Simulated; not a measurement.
# Sc6Sn2B2, a composed functional: a self-consistent calculation at fixed positions

Program: an electronic-structure code (development build), plane waves with its own PAW datasets. The cell is strained, with displaced atoms. It was generated, and needn't be a real material.

## Input

Lengths are in Å, energies in eV and positions fractional. Keys for the starting density, mixing and convergence are left out.

```yaml
crystal:
  lattice:
    - [9.248446, 0.089272, 0.009585]
    - [0.044636, 4.745533, -0.013897]
    - [0.004793, -0.013897, 4.794426]
  atoms:
    - { symbol: Sc, position: [0.989791, 0.503885, 0.505787] }
    - { symbol: Sc, position: [0.496637, 0.503411, 0.518403] }
    - { symbol: Sc, position: [0.257767, 0.021525, 0.505167] }
    - { symbol: Sc, position: [0.750946, 0.02013, 0.460671] }
    - { symbol: Sc, position: [0.253007, 0.491364, 0.957561] }
    - { symbol: Sc, position: [0.757793, 0.509443, 0.003247] }
    - { symbol: Sn, position: [0.989388, 0.997644, 0.997879] }
    - { symbol: Sn, position: [0.49517, 0.003815, 0.006524] }
    - { symbol: B, position: [0.255303, 0.487192, 0.482393] }
    - { symbol: B, position: [0.757763, 0.512723, 0.502615] }
kpoints:
  mp_grid: { grid: [2, 4, 4], shift: [0.5, 0.0, 0.5] }
magnetization:
  spin_polarized: false
scf:
  occupations: { method: fermi_dirac }
  lower_state_search: "off"
hamiltonian:
  pseudopotentials: { kind: paw }
  xc:
    exchange: { pbe: { weight: 1.0, kappa: 0.806, mu: 0.2287 } }
    correlation: lyp
basis:
  ecutwfc: 420
```

## Result

- Free energy: -25209.4223 eV per cell, -2520.9422 eV per atom (its zero depends on the PAW datasets)
- Energy extrapolated to zero smearing: -25209.3764 eV per cell
- Valence electrons: 100
- k-points at the start of the run: 16
- Spin: not polarised

Electrons near each atom are the smooth valence density's integral over a sphere (radii in Å: Sc 1.40, Sn 1.40, B 1.15). The spheres may overlap, only waves up to 11 Å⁻¹ are summed, and the values aren't ionic charges.

| Atom | Electrons |
|---|---|
| Sc 1 | 9.65 |
| Sc 2 | 9.61 |
| Sc 3 | 9.59 |
| Sc 4 | 9.57 |
| Sc 5 | 9.56 |
| Sc 6 | 9.55 |
| Sn 7 | 12.33 |
| Sn 8 | 12.32 |
| B 9 | 2.93 |
| B 10 | 2.96 |

Long-wave Fourier components of the smooth valence density, as its integral over the cell times exp(-iG·r), in electrons:

| h k l | d, Å | Re | Im |
|---|---|---|---|
| 1 0 0 | 9.247 | -0.12 | 0.92 |
| 0 0 1 | 4.794 | 0.22 | 1.05 |
| 0 1 0 | 4.745 | 0.09 | -1.93 |
| 2 0 0 | 4.624 | 0.11 | 6.07 |
| 1 0 1 | 4.260 | 4.76 | 0.40 |
| 1 1 0 | 4.255 | -2.02 | 0.59 |
| 1 0 -1 | 4.253 | -3.74 | 0.67 |
| 1 -1 0 | 4.189 | 0.78 | -0.46 |
| 0 1 -1 | 3.382 | 8.70 | 5.77 |
| 0 1 1 | 3.363 | 8.38 | -2.83 |
| 2 1 0 | 3.343 | 7.98 | 2.06 |
| 2 0 1 | 3.332 | 7.82 | 1.13 |
| 2 0 -1 | 3.325 | 8.02 | -0.34 |
| 2 -1 0 | 3.280 | 7.74 | -1.96 |

This state isn't known to be the ground state.
